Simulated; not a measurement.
# Ba2PdBrO2, PBE0: a self-consistent calculation at fixed positions

Program: an electronic-structure code (development build), plane waves with its own PAW datasets. The cell is a known structure type with other elements put in, at an estimated volume. It was generated, and needn't be a real material.

## Input

Lengths are in Å, energies in eV and positions fractional. Keys for the starting density, mixing and convergence are left out.

```yaml
crystal:
  lattice:
    - [4.312902, 0.0, 0.0]
    - [-2.156451, 3.735088, 0.0]
    - [-2.156451, 1.245029, 9.878731]
  atoms:
    - { symbol: Ba, position: [0.7475, 0.2525, 0.2425] }
    - { symbol: Ba, position: [0.2525, 0.7475, 0.7575] }
    - { symbol: Pd, position: [0.5, 0.5, 0.5], spin: 1.0 }
    - { symbol: Br, position: [0.0, 0.0, 0.0] }
    - { symbol: O, position: [0.439, 0.561, 0.317] }
    - { symbol: O, position: [0.561, 0.439, 0.683] }
kpoints:
  mp_grid: { grid: [5, 5, 2], shift: [0, 0, 0] }
magnetization:
  spin_polarized: true
scf:
  occupations: { method: fermi_dirac, width: 0.0761 }
hamiltonian:
  pseudopotentials: { kind: paw }
  xc: pbe0
basis:
  ecutwfc: 420
```

## Result

- Free energy: -22807.1162 eV per cell, -3801.1860 eV per atom (its zero depends on the PAW datasets)
- Energy extrapolated to zero smearing: -22807.1162 eV per cell
- Valence electrons: 57
- k-points at the start of the run: 18
- Spin: collinear
- Total spin moment of the cell: about 1.0 μB

Electrons near each atom are the smooth valence density's integral over a sphere (radii in Å: Ba 1.40, Pd 1.40, Br 1.40, O 0.95). The spheres may overlap, only waves up to 11 Å⁻¹ are summed, and the values aren't ionic charges. The spin moments are the program's own, from other spheres that don't overlap.

| Atom | Electrons | Spin moment, μB |
|---|---|---|
| Ba 1 | 7.38 | 0.00 |
| Ba 2 | 7.38 | 0.00 |
| Pd 3 | 17.97 | 0.52 |
| Br 4 | 6.14 | 0.00 |
| O 5 | 5.77 | 0.15 |
| O 6 | 5.77 | 0.15 |

Long-wave Fourier components of the smooth valence density, as its integral over the cell times exp(-iG·r), in electrons:

| h k l | d, Å | Re | Im |
|---|---|---|---|
| 0 0 1 | 9.879 | -14.8 | 0.00 |
| 0 0 2 | 4.939 | 0.26 | 0.00 |
| 0 1 0 | 3.706 | -19.0 | 0.00 |
| 1 -1 -1 | 3.706 | -18.9 | 0.00 |
| 1 0 0 | 3.706 | -19.0 | 0.00 |
| 0 1 1 | 3.622 | 15.1 | 0.00 |
| 1 -1 0 | 3.622 | 15.0 | 0.00 |
| 1 0 -1 | 3.622 | 15.1 | 0.00 |
| 0 1 -1 | 3.335 | 24.5 | 0.00 |
| 1 0 1 | 3.335 | 24.5 | 0.00 |
| 1 -1 -2 | 3.335 | 24.5 | 0.00 |
| 0 0 3 | 3.293 | -1.18 | 0.00 |
| 0 1 2 | 3.160 | -6.16 | 0.00 |
| 1 -1 1 | 3.160 | -6.11 | 0.00 |

This state isn't known to be the ground state.
